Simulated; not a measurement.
# Ru2Hf2, PBE with spin-orbit coupling: a self-consistent calculation at fixed positions

Program: an electronic-structure code (development build), plane waves with its own PAW datasets. The cell is strained, with displaced atoms. It was generated, and needn't be a real material.

## Input

Lengths are in Å, energies in eV and positions fractional. Keys for the starting density, mixing and convergence are left out.

```yaml
crystal:
  lattice:
    - [3.154795, -0.048219, -3.185217]
    - [-0.02947, 3.136298, 0.018749]
    - [3.174134, -0.010721, 3.204555]
  atoms:
    - { symbol: Ru, position: [0.994965, 0.500758, 0.50591], spin: 2, spin_axis: [0.70372, -0.00238, 0.71047] }
    - { symbol: Ru, position: [0.507596, 0.514497, 0.984937], spin: 2, spin_axis: [0.70372, -0.00238, 0.71047] }
    - { symbol: Hf, position: [0.004564, 0.983171, 0.995024] }
    - { symbol: Hf, position: [0.509052, 0.024089, 0.49924] }
kpoints:
  mp_grid: { grid: [4, 6, 4], shift: [0.5, 0.5, 0.0] }
magnetization:
  noncollinear: true
  spin_orbit: true
scf:
  occupations: { method: fermi_dirac, width: 0.1037 }
hamiltonian:
  pseudopotentials: { kind: paw_fr }
  xc: pbe
basis:
  ecutwfc: 420
```

## Result

- Free energy: -43243.2759 eV per cell, -10810.8190 eV per atom (its zero depends on the PAW datasets)
- Energy extrapolated to zero smearing: -43243.2627 eV per cell
- Valence electrons: 84
- k-points at the start of the run: 96
- Spin: spinor wavefunctions, with every site's spin moment under 0.01 μB

Electrons near each atom are the smooth valence density's integral over a sphere (radii in Å: Ru 1.40, Hf 1.40). The spheres may overlap, only waves up to 11 Å⁻¹ are summed, and the values aren't ionic charges.

| Atom | Electrons |
|---|---|
| Ru 1 | 15.45 |
| Ru 2 | 15.45 |
| Hf 3 | 24.35 |
| Hf 4 | 24.35 |

Long-wave Fourier components of the smooth valence density, as its integral over the cell times exp(-iG·r), in electrons:

| h k l | d, Å | Re | Im |
|---|---|---|---|
| 0 0 1 | 4.510 | -0.06 | 2.25 |
| 1 0 0 | 4.482 | 0.03 | 1.62 |
| 1 0 -1 | 3.195 | 15.8 | -1.46 |
| 1 0 1 | 3.164 | 15.7 | -1.32 |
| 0 1 0 | 3.136 | 15.4 | 0.16 |
| 1 -1 0 | 2.596 | -0.08 | -3.52 |
| 0 1 -1 | 2.581 | 0.29 | 5.39 |
| 0 1 1 | 2.569 | 0.01 | 4.03 |
| 1 1 0 | 2.544 | 0.21 | 3.03 |
| 0 0 2 | 2.255 | 41.3 | 1.78 |
| 1 -1 -1 | 2.251 | 41.1 | -0.88 |
| 1 -1 1 | 2.248 | 41.1 | 0.89 |
| 2 0 0 | 2.241 | 41.0 | -2.56 |
| 1 1 -1 | 2.225 | 40.2 | -3.39 |

This state isn't known to be the ground state.
